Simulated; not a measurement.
# P2F4, PBE: a self-consistent calculation at fixed positions

Program: an electronic-structure code (development build), plane waves with its own PAW datasets. The cell is a known structure type with other elements put in, at an estimated volume. It was generated, and needn't be a real material.

## Input

Lengths are in Å, energies in eV and positions fractional. Keys for the starting density, mixing and convergence are left out.

```yaml
crystal:
  lattice:
    - [3.230527, 0.0, 0.0]
    - [0.72932, 5.048652, 0.0]
    - [1.479706, 0.650233, 5.068285]
  atoms:
    - { symbol: P, position: [0.607, 0.1395, 0.9628] }
    - { symbol: P, position: [0.393, 0.8605, 0.0372] }
    - { symbol: F, position: [0.44239, 0.22834, 0.66245] }
    - { symbol: F, position: [0.55761, 0.77166, 0.33755] }
    - { symbol: F, position: [0.18239, 0.3085, 0.19424] }
    - { symbol: F, position: [0.81761, 0.6915, 0.80576] }
kpoints:
  mp_grid: { grid: [6, 4, 4], shift: [0.5, 0.5, 0.0] }
magnetization:
  spin_polarized: false
scf:
  occupations: { method: fermi_dirac, width: 0.0244 }
  lower_state_search: "off"
hamiltonian:
  pseudopotentials: { kind: paw }
  xc: pbe
basis:
  ecutwfc: 420
```

## Result

- Free energy: -4736.7892 eV per cell, -789.4649 eV per atom (its zero depends on the PAW datasets)
- Energy extrapolated to zero smearing: -4736.7892 eV per cell
- Valence electrons: 38
- k-points at the start of the run: 48
- Spin: not polarised

Electrons near each atom are the smooth valence density's integral over a sphere (radii in Å: P 1.39, F 0.96). The spheres may overlap, only waves up to 11 Å⁻¹ are summed, and the values aren't ionic charges.

| Atom | Electrons |
|---|---|
| P 1 | 6.01 |
| P 2 | 6.01 |
| F 3 | 6.64 |
| F 4 | 6.64 |
| F 5 | 6.65 |
| F 6 | 6.65 |

Long-wave Fourier components of the smooth valence density, as its integral over the cell times exp(-iG·r), in electrons:

| h k l | d, Å | Re | Im |
|---|---|---|---|
| 0 0 1 | 5.068 | 4.11 | 0.00 |
| 0 1 0 | 5.008 | 1.34 | 0.00 |
| 0 1 1 | 3.813 | 1.39 | 0.00 |
| 0 1 -1 | 3.355 | 0.12 | 0.00 |
| 1 0 0 | 3.086 | -8.25 | 0.00 |
| 1 0 1 | 3.008 | -2.03 | 0.00 |
| 1 1 1 | 2.807 | -9.89 | 0.00 |
| 1 1 0 | 2.758 | -15.2 | 0.00 |
| 0 0 2 | 2.534 | -9.53 | 0.00 |
| 1 -1 0 | 2.514 | 6.70 | 0.00 |
| 0 2 0 | 2.504 | -16.6 | 0.00 |
| 1 -1 1 | 2.398 | 13.3 | 0.00 |
| 0 1 2 | 2.387 | -9.82 | 0.00 |
| 1 0 -1 | 2.375 | 10.0 | 0.00 |

This state isn't known to be the ground state.
